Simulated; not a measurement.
# Au9Lu4, a composed functional: a self-consistent calculation at fixed positions

Program: an electronic-structure code (development build), plane waves with its own PAW datasets. The system is an isolated atom, molecule or cluster in a periodic box.

## Input

Lengths are in Å, energies in eV and positions fractional. Keys for the starting density, mixing and convergence are left out.

```yaml
crystal:
  lattice:
    - [16.015835, 0.0, 0.0]
    - [0.0, 17.835483, 0.0]
    - [0.0, 0.0, 16.867648]
  atoms:
    - { symbol: Au, position: [0.497282488, 0.551117592, 0.544096691] }
    - { symbol: Lu, position: [0.662075019, 0.531360394, 0.608755694] }
    - { symbol: Au, position: [0.668507841, 0.505019834, 0.44214439] }
    - { symbol: Lu, position: [0.388255438, 0.447761464, 0.620503582] }
    - { symbol: Lu, position: [0.501594349, 0.522394697, 0.380352953] }
    - { symbol: Lu, position: [0.442425664, 0.702328009, 0.573326059] }
    - { symbol: Au, position: [0.606639183, 0.683990055, 0.634353364] }
    - { symbol: Au, position: [0.331492159, 0.597492907, 0.649933961] }
    - { symbol: Au, position: [0.552169739, 0.431554218, 0.685248123] }
    - { symbol: Au, position: [0.392081025, 0.419745627, 0.452559392] }
    - { symbol: Au, position: [0.336713083, 0.537114039, 0.314751877] }
    - { symbol: Au, position: [0.44440481, 0.673242644, 0.408302941] }
    - { symbol: Au, position: [0.443479037, 0.297671991, 0.594280162] }
kpoints:
  mp_grid: { grid: [1, 1, 1], shift: [0.0, 0.0, 0.0] }
magnetization:
  spin_polarized: false
scf:
  occupations: { method: gaussian, width: 0.0593 }
  lower_state_search: "off"
hamiltonian:
  pseudopotentials: { kind: paw }
  xc: { exchange: b88, correlation: vwn5 }
basis:
  ecutwfc: 420
```

## Result

- Free energy: -178964.9875 eV per cell, -13766.5375 eV per atom (its zero depends on the PAW datasets)
- Energy extrapolated to zero smearing: -178964.9705 eV per cell
- Valence electrons: 271
- k-points at the start of the run: 1
- Spin: not polarised

Electrons near each atom are the smooth valence density's integral over a sphere (radii in Å: Au 1.40, Lu 1.40). The spheres may overlap, only waves up to 11 Å⁻¹ are summed, and the values aren't ionic charges.

| Atom | Electrons |
|---|---|
| Au 1 | 17.93 |
| Lu 2 | 22.72 |
| Au 3 | 17.79 |
| Lu 4 | 22.76 |
| Lu 5 | 22.76 |
| Lu 6 | 22.72 |
| Au 7 | 17.78 |
| Au 8 | 17.79 |
| Au 9 | 17.80 |
| Au 10 | 17.79 |
| Au 11 | 17.72 |
| Au 12 | 17.79 |
| Au 13 | 17.72 |

Long-wave Fourier components of the smooth valence density, as its integral over the cell times exp(-iG·r), in electrons:

| h k l | d, Å | Re | Im |
|---|---|---|---|
| 0 1 0 | 17.835 | -204 | 44.4 |
| 0 0 1 | 16.868 | -200 | 48.7 |
| 1 0 0 | 16.016 | -208 | -26.7 |
| 0 1 1 | 12.255 | 147 | -59.8 |
| 0 1 -1 | 12.255 | 148 | -7.93 |
| 1 1 0 | 11.916 | 148 | -18.0 |
| 1 -1 0 | 11.916 | 153 | 47.4 |
| 1 0 1 | 11.614 | 144 | -21.9 |
| 1 0 -1 | 11.614 | 166 | 52.9 |
| 1 1 1 | 9.733 | -98.7 | 33.0 |
| 1 1 -1 | 9.733 | -112 | 11.7 |
| 1 -1 1 | 9.733 | -100 | -4.54 |
| 1 -1 -1 | 9.733 | -130 | -59.0 |
| 0 2 0 | 8.918 | 81.8 | -40.7 |

This state isn't known to be the ground state.
